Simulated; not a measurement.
# Li2Zn2P2, PBE: a self-consistent calculation at fixed positions

Program: an electronic-structure code (development build), plane waves with its own PAW datasets. The cell is a known structure type with other elements put in, at an estimated volume, with no exact symmetry. It was generated, and needn't be a real material.

## Input

Lengths are in Å, energies in eV and positions fractional. Keys for the starting density, mixing and convergence are left out.

```yaml
crystal:
  lattice:
    - [-2.77982011, 5.46382206, 2.80763796]
    - [2.80865148, 0.03174175, 2.77298683]
    - [2.8817154, 2.80352076, -0.04132317]
  atoms:
    - { symbol: Li, position: [0.389825, 0.131991, 0.710425] }
    - { symbol: Li, position: [0.884632, 0.631392, 0.760809] }
    - { symbol: Zn, position: [0.169612, 0.347787, 0.211973] }
    - { symbol: Zn, position: [0.616094, 0.851058, 0.23136] }
    - { symbol: P, position: [0.02188, 0.013187, 0.943528] }
    - { symbol: P, position: [0.512386, 0.525735, 0.020631] }
kpoints:
  mp_grid: { grid: [3, 5, 6], shift: [0.5, 0.0, 0.5] }
magnetization:
  spin_polarized: false
scf:
  occupations: { method: gaussian, width: 0.251 }
  lower_state_search: "off"
hamiltonian:
  pseudopotentials: { kind: paw }
  xc: pbe
basis:
  ecutwfc: 420
```

## Result

- Free energy: -8561.0982 eV per cell, -1426.8497 eV per atom (its zero depends on the PAW datasets)
- Energy extrapolated to zero smearing: -8561.0982 eV per cell
- Valence electrons: 40
- k-points at the start of the run: 45
- Spin: not polarised

Electrons near each atom are the smooth valence density's integral over a sphere (radii in Å: Li 1.40, Zn 1.40, P 1.39). The spheres may overlap, only waves up to 11 Å⁻¹ are summed, and the values aren't ionic charges.

| Atom | Electrons |
|---|---|
| Li 1 | 3.33 |
| Li 2 | 3.11 |
| Zn 3 | 11.55 |
| Zn 4 | 11.57 |
| P 5 | 4.69 |
| P 6 | 5.05 |

Long-wave Fourier components of the smooth valence density, as the integral over the cell of the density times exp(-iG·r), in electrons:

| h k l | d, Å | Re | Im |
|---|---|---|---|
| 1 0 0 | 6.422 | -2.87 | -2.48 |
| 0 1 1 | 3.416 | -1.02 | 0.66 |
| 1 0 1 | 3.382 | -1.05 | 2.68 |
| 0 1 0 | 3.357 | 0.14 | 0.05 |
| 0 0 1 | 3.298 | 7.10 | -13.0 |
| 1 1 1 | 3.234 | 0.13 | 12.6 |
| 2 0 0 | 3.211 | 1.05 | -13.1 |
| 1 -1 0 | 3.186 | 8.61 | 12.7 |
| 1 -1 -1 | 2.837 | -14.7 | 7.08 |
| 1 1 0 | 2.802 | -16.5 | -1.09 |
| 2 0 1 | 2.759 | -16.0 | 0.62 |
| 1 0 -1 | 2.626 | 2.01 | -3.47 |
| 2 1 1 | 2.548 | 2.86 | -2.22 |
| 2 -1 0 | 2.525 | 2.02 | -4.94 |

This state isn't known to be the ground state.
